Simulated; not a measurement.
# K2NaAlP6, LDA: a self-consistent calculation at fixed positions

Program: an electronic-structure code (development build), plane waves with its own PAW datasets. The cell is a known structure type with other elements put in, then strained and with its atoms displaced. It was generated, and needn't be a real material.

## Input

Lengths are in Å, energies in eV and positions fractional. Keys for the starting density, mixing and convergence are left out.

```yaml
crystal:
  lattice:
    - [0.037322, 4.340024, 4.42598]
    - [4.409375, 0.020803, 4.442498]
    - [4.4001, 4.347267, 0.030078]
  atoms:
    - { symbol: K, position: [0.255937, 0.205984, 0.277724] }
    - { symbol: K, position: [0.718801, 0.763051, 0.764302] }
    - { symbol: Na, position: [0.484376, 0.512456, 0.519379] }
    - { symbol: Al, position: [0.964031, 0.02283, 0.996787] }
    - { symbol: P, position: [0.787445, 0.216974, 0.231602] }
    - { symbol: P, position: [0.222674, 0.77975, 0.231556] }
    - { symbol: P, position: [0.225668, 0.750586, 0.789932] }
    - { symbol: P, position: [0.74703, 0.268515, 0.766941] }
    - { symbol: P, position: [0.219624, 0.224311, 0.78797] }
    - { symbol: P, position: [0.789798, 0.788045, 0.219078] }
kpoints:
  mp_grid: { grid: [4, 4, 4], shift: [0.0, 0.0, 0.5] }
magnetization:
  spin_polarized: false
scf:
  occupations: { method: cold, width: 0.0112 }
  lower_state_search: "off"
hamiltonian:
  pseudopotentials: { kind: paw }
  xc: lda
basis:
  ecutwfc: 420
```

## Result

- Free energy: -9316.0872 eV per cell, -931.6087 eV per atom (its zero depends on the PAW datasets)
- Energy extrapolated to zero smearing: -9316.0872 eV per cell
- Valence electrons: 60
- k-points at the start of the run: 32
- Spin: not polarised

Electrons near each atom are the smooth valence density's integral over a sphere (radii in Å: K 1.40, Na 1.40, Al 1.40, P 1.39). The spheres may overlap, only waves up to 11 Å⁻¹ are summed, and the values aren't ionic charges.

| Atom | Electrons |
|---|---|
| K 1 | 8.02 |
| K 2 | 8.01 |
| Na 3 | 9.26 |
| Al 4 | 5.24 |
| P 5 | 4.63 |
| P 6 | 4.49 |
| P 7 | 4.51 |
| P 8 | 4.63 |
| P 9 | 4.52 |
| P 10 | 4.70 |

Long-wave Fourier components of the smooth valence density, as its integral over the cell times exp(-iG·r), in electrons:

| h k l | d, Å | Re | Im |
|---|---|---|---|
| 1 1 1 | 5.090 | -3.20 | 0.85 |
| 0 1 0 | 5.058 | -1.20 | 0.54 |
| 0 0 1 | 5.045 | -3.07 | 1.02 |
| 1 0 0 | 5.033 | -4.33 | -0.51 |
| 1 1 0 | 4.419 | 2.94 | -1.62 |
| 0 1 1 | 4.386 | 2.26 | -2.76 |
| 1 0 1 | 4.333 | 2.31 | -0.68 |
| 1 2 1 | 3.130 | 14.1 | -0.48 |
| 2 1 1 | 3.099 | 14.3 | 1.63 |
| 1 0 -1 | 3.097 | 14.2 | 4.13 |
| 1 1 2 | 3.092 | 14.1 | -2.31 |
| 0 1 -1 | 3.089 | 13.9 | 3.72 |
| 1 -1 0 | 3.073 | 13.8 | 0.96 |
| 2 2 1 | 2.670 | -6.15 | 1.00 |

This state isn't known to be the ground state.
